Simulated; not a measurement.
# I2NC5H3, r2SCAN: a self-consistent calculation at fixed positions

Program: an electronic-structure code (development build), plane waves with its own PAW datasets. The cell is strained, with displaced atoms. It was generated, and needn't be a real material.

## Input

Lengths are in Å, energies in eV and positions fractional. Keys for the starting density, mixing and convergence are left out.

```yaml
crystal:
  lattice:
    - [-3.4067, 0.049022, 3.124394]
    - [3.3536, -0.014916, 3.066083]
    - [-0.106479, 8.206699, 3.142058]
  atoms:
    - { symbol: I, position: [0.003027, 0.024535, 0.659036] }
    - { symbol: I, position: [0.673444, 0.700306, 0.339001] }
    - { symbol: "N", position: [0.793866, 0.790511, 0.993363] }
    - { symbol: C, position: [0.731473, 0.727024, 0.875118] }
    - { symbol: C, position: [0.621213, 0.620832, 0.122391] }
    - { symbol: C, position: [0.535102, 0.541955, 0.851098] }
    - { symbol: C, position: [0.370751, 0.372718, 0.146844] }
    - { symbol: H, position: [0.494998, 0.478512, 0.748031] }
    - { symbol: H, position: [0.224907, 0.23006, 0.262688] }
    - { symbol: C, position: [0.350849, 0.365799, 0.99803] }
    - { symbol: H, position: [0.163827, 0.180166, 0.006016] }
kpoints:
  mp_grid: { grid: [4, 4, 3], shift: [0.5, 0.5, 0.0] }
magnetization:
  spin_polarized: false
scf:
  occupations: { method: fermi_dirac }
  lower_state_search: "off"
hamiltonian:
  pseudopotentials: { kind: paw }
  xc: r2scan
basis:
  ecutwfc: 500
```

## Result

- Free energy: -16743.5524 eV per cell, -1522.1411 eV per atom (its zero depends on the PAW datasets)
- Energy extrapolated to zero smearing: -16743.5524 eV per cell
- Valence electrons: 62
- k-points at the start of the run: 24
- Spin: not polarised

Electrons near each atom are the smooth valence density's integral over a sphere (radii in Å: I 1.40, N 1.02, C 1.06, H 0.66). The spheres may overlap, only waves up to 11 Å⁻¹ are summed, and the values aren't ionic charges.

| Atom | Electrons |
|---|---|
| I 1 | 15.22 |
| I 2 | 15.18 |
| N 3 | 5.90 |
| C 4 | 5.25 |
| C 5 | 4.83 |
| C 6 | 5.05 |
| C 7 | 4.67 |
| H 8 | 0.89 |
| H 9 | 0.86 |
| C 10 | 4.82 |
| H 11 | 0.83 |

Long-wave Fourier components of the smooth valence density, as its integral over the cell times exp(-iG·r), in electrons:

| h k l | d, Å | Re | Im |
|---|---|---|---|
| 0 0 1 | 8.188 | 2.11 | 0.20 |
| 1 0 1 | 4.457 | -2.90 | 13.3 |
| 1 0 0 | 4.408 | -1.54 | 14.8 |
| 0 1 0 | 4.368 | -0.14 | 14.0 |
| 0 1 1 | 4.357 | -2.11 | 12.1 |
| 0 0 2 | 4.094 | -6.09 | 0.29 |
| 1 0 2 | 3.557 | -13.7 | -16.9 |
| 0 1 -1 | 3.493 | -16.2 | -13.6 |
| 1 0 -1 | 3.483 | -13.1 | -15.8 |
| 0 1 2 | 3.476 | -16.6 | -14.4 |
| 1 -1 0 | 3.379 | 40.3 | 3.58 |
| 1 -1 1 | 3.145 | 2.22 | -1.19 |
| 1 -1 -1 | 3.103 | 1.46 | -1.63 |
| 1 1 1 | 3.095 | -9.14 | 23.2 |

This state isn't known to be the ground state.
